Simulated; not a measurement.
# Zn2As4, a composed functional: a self-consistent calculation at fixed positions

Program: an electronic-structure code (development build), plane waves with its own PAW datasets. The cell is a known structure type with other elements put in, then strained and with its atoms displaced. It was generated, and needn't be a real material.

## Input

Lengths are in Å, energies in eV and positions fractional. Keys for the starting density, mixing and convergence are left out.

```yaml
crystal:
  lattice:
    - [5.529974, -0.010688, -0.008462]
    - [-0.010688, 5.550448, -0.004332]
    - [-0.005637, -0.002885, 3.696524]
  atoms:
    - { symbol: Zn, position: [0.996186, 0.036747, 0.969588] }
    - { symbol: Zn, position: [0.463949, 0.483976, 0.440856] }
    - { symbol: As, position: [0.2689, 0.321713, 0.017889] }
    - { symbol: As, position: [0.199809, 0.80318, 0.481767] }
    - { symbol: As, position: [0.726056, 0.711765, 0.999159] }
    - { symbol: As, position: [0.834819, 0.172915, 0.400396] }
kpoints:
  mp_grid: { grid: [3, 3, 5], shift: [0.5, 0.0, 0.5] }
magnetization:
  spin_polarized: false
scf:
  occupations: { method: fermi_dirac }
  lower_state_search: "off"
hamiltonian:
  pseudopotentials: { kind: paw }
  xc: { exchange: { rpbe: 0.2, rpw86: 0.8 }, correlation: lda }
basis:
  ecutwfc: 420
```

## Result

- Free energy: -26427.2894 eV per cell, -4404.5482 eV per atom (its zero depends on the PAW datasets)
- Energy extrapolated to zero smearing: -26427.2187 eV per cell
- Valence electrons: 84
- k-points at the start of the run: 23
- Spin: not polarised

Electrons near each atom are the smooth valence density's integral over a sphere (radii in Å: Zn 1.40, As 1.40). The spheres may overlap, only waves up to 11 Å⁻¹ are summed, and the values aren't ionic charges.

| Atom | Electrons |
|---|---|
| Zn 1 | 12.53 |
| Zn 2 | 11.91 |
| As 3 | 14.41 |
| As 4 | 14.04 |
| As 5 | 13.95 |
| As 6 | 14.40 |

Long-wave Fourier components of the smooth valence density, as its integral over the cell times exp(-iG·r), in electrons:

| h k l | d, Å | Re | Im |
|---|---|---|---|
| 0 1 0 | 5.550 | 1.34 | -1.79 |
| 1 0 0 | 5.530 | 7.44 | -3.36 |
| 1 -1 0 | 3.925 | 25.9 | 9.24 |
| 1 1 0 | 3.910 | 21.0 | 2.19 |
| 0 0 1 | 3.696 | 2.63 | -10.8 |
| 0 1 -1 | 3.079 | 7.33 | -4.64 |
| 1 0 -1 | 3.078 | 3.96 | 3.09 |
| 0 1 1 | 3.074 | -3.15 | -0.61 |
| 1 0 1 | 3.069 | 8.20 | 5.89 |
| 0 2 0 | 2.775 | -12.1 | -0.91 |
| 2 0 0 | 2.765 | -15.3 | 6.14 |
| 1 -1 -1 | 2.692 | 25.3 | 1.03 |
| 1 1 -1 | 2.691 | -34.2 | 5.00 |
| 1 -1 1 | 2.690 | 33.9 | 3.76 |

This state isn't known to be the ground state.
